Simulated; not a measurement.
# Pt4La2, r2SCAN: a self-consistent calculation at fixed positions

Program: an electronic-structure code (development build), plane waves with its own PAW datasets. The cell is a known structure type with other elements put in, at an estimated volume. It was generated, and needn't be a real material.

## Input

Lengths are in Å, energies in eV and positions fractional. Keys for the starting density, mixing and convergence are left out.

```yaml
crystal:
  lattice:
    - [0.0, 3.949537, 3.949537]
    - [3.949537, 0.0, 3.949537]
    - [3.949537, 3.949537, 0.0]
  atoms:
    - { symbol: Pt, position: [0.625, 0.625, 0.625] }
    - { symbol: Pt, position: [0.125, 0.625, 0.625] }
    - { symbol: Pt, position: [0.625, 0.625, 0.125] }
    - { symbol: Pt, position: [0.625, 0.125, 0.625] }
    - { symbol: La, position: [0.0, 0.0, 0.0] }
    - { symbol: La, position: [0.25, 0.25, 0.25] }
kpoints:
  mp_grid: { grid: [4, 4, 4], shift: [0.0, 0.0, 0.0] }
magnetization:
  spin_polarized: false
scf:
  occupations: { method: fermi_dirac, width: 0.0499 }
  lower_state_search: "off"
hamiltonian:
  pseudopotentials: { kind: paw }
  xc: r2scan
basis:
  ecutwfc: 500
```

## Result

- Free energy: -62683.3511 eV per cell, -10447.2252 eV per atom (its zero depends on the PAW datasets)
- Energy extrapolated to zero smearing: -62683.3276 eV per cell
- Valence electrons: 94
- k-points at the start of the run: 8
- Spin: not polarised

Electrons near each atom are the smooth valence density's integral over a sphere (radii in Å: Pt 1.40, La 1.40). The spheres may overlap, only waves up to 11 Å⁻¹ are summed, and the values aren't ionic charges.

| Atom | Electrons |
|---|---|
| Pt 1 | 17.04 |
| Pt 2 | 17.04 |
| Pt 3 | 17.04 |
| Pt 4 | 17.04 |
| La 5 | 8.23 |
| La 6 | 8.23 |

Long-wave Fourier components of the smooth valence density, as its integral over the cell times exp(-iG·r), in electrons:

| h k l | d, Å | Re | Im |
|---|---|---|---|
| 1 1 1 | 4.561 | -13.6 | -13.6 |
| 0 0 1 | 4.561 | -13.6 | 13.6 |
| 0 1 0 | 4.561 | -13.6 | 13.6 |
| 1 0 0 | 4.561 | -13.6 | 13.6 |
| 0 1 -1 | 2.793 | 6.79 | 0.00 |
| 1 0 -1 | 2.793 | 6.79 | 0.00 |
| 1 1 2 | 2.793 | 6.79 | 0.00 |
| 1 2 1 | 2.793 | 6.79 | 0.00 |
| 1 -1 0 | 2.793 | 6.79 | 0.00 |
| 2 1 1 | 2.793 | 6.79 | 0.00 |
| 0 1 2 | 2.382 | 14.3 | 14.3 |
| 0 2 1 | 2.382 | 14.3 | 14.3 |
| 1 0 2 | 2.382 | 14.3 | 14.3 |
| 1 2 0 | 2.382 | 14.3 | 14.3 |

This state isn't known to be the ground state.
